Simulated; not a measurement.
# CuSe2, a composed functional: a self-consistent calculation at fixed positions

Program: an electronic-structure code (development build), plane waves with its own PAW datasets. The system is an isolated atom, molecule or cluster in a periodic box.

## Input

Lengths are in Å, energies in eV and positions fractional. Keys for the starting density, mixing and convergence are left out.

```yaml
crystal:
  lattice:
    - [10.051187, 0.0, 0.0]
    - [0.0, 10.051187, 0.0]
    - [0.0, 0.0, 10.051187]
  atoms:
    - { symbol: Cu, position: [0.5, 0.5, 0.5], spin: 1 }
    - { symbol: Se, position: [0.363233556, 0.351122242, 0.635947641] }
    - { symbol: Se, position: [0.636766444, 0.648877758, 0.635947641] }
kpoints:
  mp_grid: { grid: [1, 1, 1], shift: [0.0, 0.0, 0.0] }
magnetization:
  spin_polarized: true
scf:
  occupations: { method: fermi_dirac, width: 0.0293 }
hamiltonian:
  pseudopotentials: { kind: paw }
  xc: { exchange: pbe, correlation: pbe }
basis:
  ecutwfc: 420
```

## Result

- Free energy: -17559.1853 eV per cell, -5853.0618 eV per atom (its zero depends on the PAW datasets)
- Energy extrapolated to zero smearing: -17559.1773 eV per cell
- Valence electrons: 51
- k-points at the start of the run: 1
- Spin: collinear
- Total spin moment of the cell: about 3.0 μB

Electrons near each atom are the smooth valence density's integral over a sphere (radii in Å: Cu 1.40, Se 1.40). The spheres may overlap, only waves up to 11 Å⁻¹ are summed, and the values aren't ionic charges. The spin moments are the program's own, from other spheres that don't overlap.

| Atom | Electrons | Spin moment, μB |
|---|---|---|
| Cu 1 | 18.13 | 0.33 |
| Se 2 | 14.63 | 0.68 |
| Se 3 | 14.63 | 0.68 |

Long-wave Fourier components of the smooth valence density, as its integral over the cell times exp(-iG·r), in electrons:

| h k l | d, Å | Re | Im |
|---|---|---|---|
| 0 0 1 | 10.051 | -38.6 | 23.3 |
| 0 1 0 | 10.051 | -36.6 | 0.00 |
| 1 0 0 | 10.051 | -38.4 | 0.00 |
| 0 1 1 | 7.107 | 29.4 | -13.3 |
| 0 1 -1 | 7.107 | 29.4 | 13.3 |
| 1 0 1 | 7.107 | 30.5 | -14.6 |
| 1 0 -1 | 7.107 | 30.5 | 14.6 |
| 1 1 0 | 7.107 | 11.3 | 0.00 |
| 1 -1 0 | 7.107 | 47.2 | 0.00 |
| 1 1 1 | 5.803 | -13.3 | -4.65 |
| 1 1 -1 | 5.803 | -13.3 | 4.65 |
| 1 -1 1 | 5.803 | -36.0 | 21.4 |
| 1 -1 -1 | 5.803 | -36.0 | -21.4 |
| 0 0 2 | 5.026 | 13.3 | -27.2 |

This state isn't known to be the ground state.
